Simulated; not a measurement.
# CdCrF6, r2SCAN +U: a self-consistent calculation at fixed positions

Program: an electronic-structure code (development build), plane waves with its own PAW datasets. The cell is strained, with displaced atoms. It was generated, and needn't be a real material.

## Input

Lengths are in Å, energies in eV and positions fractional. Keys for the starting density, mixing and convergence are left out.

```yaml
crystal:
  lattice:
    - [2.511661, 4.343343, 0.003011]
    - [-2.506278, 4.340236, -0.001111]
    - [0.001969, -2.893525, 4.564678]
  atoms:
    - { symbol: Cd, position: [0.447262, 0.538466, 0.492266] }
    - { symbol: Cr, position: [0.01515, 0.010819, 0.009311] }
    - { symbol: F, position: [0.220136, 0.643256, 0.809054] }
    - { symbol: F, position: [0.940649, 0.188098, 0.754031] }
    - { symbol: F, position: [0.607592, 0.940112, 0.777523] }
    - { symbol: F, position: [0.803739, 0.351459, 0.206925] }
    - { symbol: F, position: [0.064033, 0.775934, 0.244025] }
    - { symbol: F, position: [0.422766, 0.053431, 0.224376] }
kpoints:
  mp_grid: { grid: [4, 4, 4], shift: [0.5, 0.0, 0.0] }
magnetization:
  spin_polarized: true
scf:
  occupations: { method: methfessel_paxton, width: 0.0703 }
hamiltonian:
  pseudopotentials: { kind: paw }
  xc: r2scan
  hubbard:
    projectors: all-electron-ortho-atomic
    sites: [{ species: Cr, l: d, u_eff: 5.77 }]
basis:
  ecutwfc: 500
```

## Result

- Free energy: -16507.8345 eV per cell, -2063.4793 eV per atom (its zero depends on the PAW datasets)
- Energy extrapolated to zero smearing: -16507.8345 eV per cell
- Valence electrons: 76
- k-points at the start of the run: 32
- Spin: collinear
- Total spin moment of the cell: about 2.0 μB

Electrons near each atom are the smooth valence density's integral over a sphere (radii in Å: Cd 1.40, Cr 1.40, F 0.96). The spheres may overlap, only waves up to 11 Å⁻¹ are summed, and the values aren't ionic charges. The spin moments are the program's own, from other spheres that don't overlap.

| Atom | Electrons | Spin moment, μB |
|---|---|---|
| Cd 1 | 18.77 | 0.00 |
| Cr 2 | 15.62 | 1.56 |
| F 3 | 6.83 | -0.01 |
| F 4 | 6.76 | -0.03 |
| F 5 | 6.75 | 0.00 |
| F 6 | 6.83 | -0.02 |
| F 7 | 6.80 | -0.02 |
| F 8 | 6.75 | 0.01 |

Eigenvalues of the Hubbard occupation matrices (spin up; spin down):

- Cr 2 3d: 0.26 0.30 0.38 0.97 0.97; 0.10 0.13 0.17 0.25 0.29

Long-wave Fourier components of the smooth valence density, as its integral over the cell times exp(-iG·r), in electrons:

| h k l | d, Å | Re | Im |
|---|---|---|---|
| 0 0 1 | 4.565 | 1.25 | -1.62 |
| 1 0 0 | 4.145 | -0.04 | -5.57 |
| 1 1 -1 | 4.138 | -2.28 | -2.77 |
| 0 1 0 | 4.138 | 2.86 | 3.58 |
| 0 1 -1 | 3.669 | 25.7 | -5.01 |
| 1 1 0 | 3.668 | 27.6 | 0.94 |
| 1 0 -1 | 3.667 | 24.2 | 3.54 |
| 1 0 1 | 2.692 | 19.5 | 2.79 |
| 1 1 -2 | 2.688 | 24.2 | -1.77 |
| 0 1 1 | 2.687 | 18.8 | -1.98 |
| 1 -1 0 | 2.509 | 2.03 | 7.83 |
| 2 1 -1 | 2.509 | 7.78 | 3.39 |
| 1 2 -1 | 2.506 | 5.57 | -5.30 |
| 0 1 -2 | 2.318 | -4.24 | 4.51 |

This state isn't known to be the ground state.
